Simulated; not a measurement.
# W2Se4, PBE: a self-consistent calculation at fixed positions

Program: an electronic-structure code (development build), plane waves with its own PAW datasets. The cell is strained, with displaced atoms. It was generated, and needn't be a real material.

## Input

Lengths are in Å, energies in eV and positions fractional. Keys for the starting density, mixing and convergence are left out.

```yaml
crystal:
  lattice:
    - [1.66927, 2.889057, 0.002093]
    - [-1.653358, 2.87987, -0.005137]
    - [0.028502, -0.006928, 13.061465]
  atoms:
    - { symbol: W, position: [0.344445, 0.336089, 0.256382], spin: 1, spin_axis: [-0.24255, -0.77376, -0.58521] }
    - { symbol: W, position: [0.6748, 0.665669, 0.751822], spin: 1, spin_axis: [0.97739, 0.19514, 0.08147] }
    - { symbol: Se, position: [0.333303, 0.337701, 0.622069] }
    - { symbol: Se, position: [0.659664, 0.663346, 0.121235] }
    - { symbol: Se, position: [0.322829, 0.349761, 0.879422] }
    - { symbol: Se, position: [0.66928, 0.64541, 0.380513] }
kpoints:
  mp_grid: { grid: [6, 6, 2], shift: [0.0, 0.0, 0.0] }
magnetization:
  noncollinear: true
  spin_orbit: false
scf:
  occupations: { method: fermi_dirac }
hamiltonian:
  pseudopotentials: { kind: paw }
  xc: pbe
basis:
  ecutwfc: 420
```

## Result

- Free energy: -42649.0846 eV per cell, -7108.1808 eV per atom (its zero depends on the PAW datasets)
- Energy extrapolated to zero smearing: -42649.0839 eV per cell
- Valence electrons: 92
- k-points at the start of the run: 40
- Spin: spinor wavefunctions, with every site's spin moment under 0.01 μB

Electrons near each atom are the smooth valence density's integral over a sphere (radii in Å: W 1.40, Se 1.40). The spheres may overlap, only waves up to 11 Å⁻¹ are summed, and the values aren't ionic charges.

| Atom | Electrons |
|---|---|
| W 1 | 12.52 |
| W 2 | 12.53 |
| Se 3 | 15.19 |
| Se 4 | 15.12 |
| Se 5 | 15.22 |
| Se 6 | 15.28 |

Long-wave Fourier components of the smooth valence density, as its integral over the cell times exp(-iG·r), in electrons:

| h k l | d, Å | Re | Im |
|---|---|---|---|
| 0 0 1 | 13.061 | -0.40 | 0.15 |
| 0 0 2 | 6.531 | -20.9 | 1.20 |
| 0 0 3 | 4.354 | 0.80 | -0.38 |
| 0 0 4 | 3.265 | -29.6 | -0.71 |
| 1 0 0 | 2.886 | -28.0 | -0.06 |
| 1 1 0 | 2.884 | -25.6 | -0.11 |
| 0 1 0 | 2.872 | -30.8 | -0.12 |
| 1 0 1 | 2.820 | 13.5 | 0.94 |
| 1 1 -1 | 2.817 | 13.6 | 1.62 |
| 1 0 -1 | 2.816 | -13.2 | -1.56 |
| 1 1 1 | 2.816 | -14.0 | -1.56 |
| 0 1 -1 | 2.808 | -11.8 | 0.83 |
| 0 1 1 | 2.803 | 12.4 | 1.11 |
| 1 0 2 | 2.643 | 5.51 | 0.53 |

This state isn't known to be the ground state.
